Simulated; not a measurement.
# B4Ir4Eu2, PBE: a self-consistent calculation at fixed positions

Program: an electronic-structure code (development build), plane waves with its own PAW datasets. The cell matches entry 1510674 of the Crystallography Open Database, at 0.981 times its volume per atom.

## Input

Lengths are in Å, energies in eV and positions fractional. Keys for the starting density, mixing and convergence are left out.

```yaml
crystal:
  lattice:
    - [0.0, 4.64224, 2.988166]
    - [0.0, -4.64224, 2.988166]
    - [5.302578, 0.0, -2.988166]
  atoms:
    - { symbol: B, position: [0.699, 0.801, 0.25] }
    - { symbol: B, position: [0.051, 0.449, 0.25] }
    - { symbol: B, position: [0.301, 0.199, 0.75] }
    - { symbol: B, position: [0.949, 0.551, 0.75] }
    - { symbol: Ir, position: [0.74475, 0.49475, 0.9895] }
    - { symbol: Ir, position: [0.00525, 0.75525, 0.5105] }
    - { symbol: Ir, position: [0.25525, 0.50525, 0.0105] }
    - { symbol: Ir, position: [0.99475, 0.24475, 0.4895] }
    - { symbol: Eu, position: [0.375, 0.125, 0.25] }
    - { symbol: Eu, position: [0.625, 0.875, 0.75] }
kpoints:
  mp_grid: { grid: [4, 4, 4], shift: [0.5, 0.5, 0.5] }
magnetization:
  spin_polarized: false
scf:
  occupations: { method: fermi_dirac }
  lower_state_search: "off"
hamiltonian:
  pseudopotentials: { kind: paw }
  xc: pbe
basis:
  ecutwfc: 420
```

## Result

- Free energy: -65891.8957 eV per cell, -6589.1896 eV per atom (its zero depends on the PAW datasets)
- Energy extrapolated to zero smearing: -65891.0429 eV per cell
- Valence electrons: 114
- k-points at the start of the run: 15
- Spin: not polarised

Electrons near each atom are the smooth valence density's integral over a sphere (radii in Å: B 1.15, Ir 1.40, Eu 1.40). The spheres may overlap, only waves up to 11 Å⁻¹ are summed, and the values aren't ionic charges.

| Atom | Electrons |
|---|---|
| B 1 | 3.24 |
| B 2 | 3.24 |
| B 3 | 3.24 |
| B 4 | 3.24 |
| Ir 5 | 16.47 |
| Ir 6 | 16.47 |
| Ir 7 | 16.47 |
| Ir 8 | 16.47 |
| Eu 9 | 14.77 |
| Eu 10 | 14.77 |

Long-wave Fourier components of the smooth valence density, as its integral over the cell times exp(-iG·r), in electrons:

| h k l | d, Å | Re | Im |
|---|---|---|---|
| 0 1 0 | 4.541 | -10.3 | 0.00 |
| 0 1 -1 | 4.541 | -10.3 | 0.00 |
| 1 0 0 | 4.541 | 10.3 | 0.00 |
| 1 0 -1 | 4.541 | -10.3 | 0.00 |
| 1 -1 1 | 3.493 | -14.6 | 0.00 |
| 1 -1 -1 | 3.493 | 14.6 | 0.00 |
| 0 1 1 | 2.891 | -32.5 | 0.00 |
| 0 1 -2 | 2.891 | -32.5 | 0.00 |
| 1 0 1 | 2.891 | -32.5 | 0.00 |
| 1 0 -2 | 2.891 | 32.5 | 0.00 |
| 1 -2 0 | 2.660 | -1.73 | 0.00 |
| 1 -2 1 | 2.660 | 1.73 | 0.00 |
| 2 -1 0 | 2.660 | 1.73 | 0.00 |
| 2 -1 -1 | 2.660 | 1.73 | 0.00 |

This state isn't known to be the ground state.
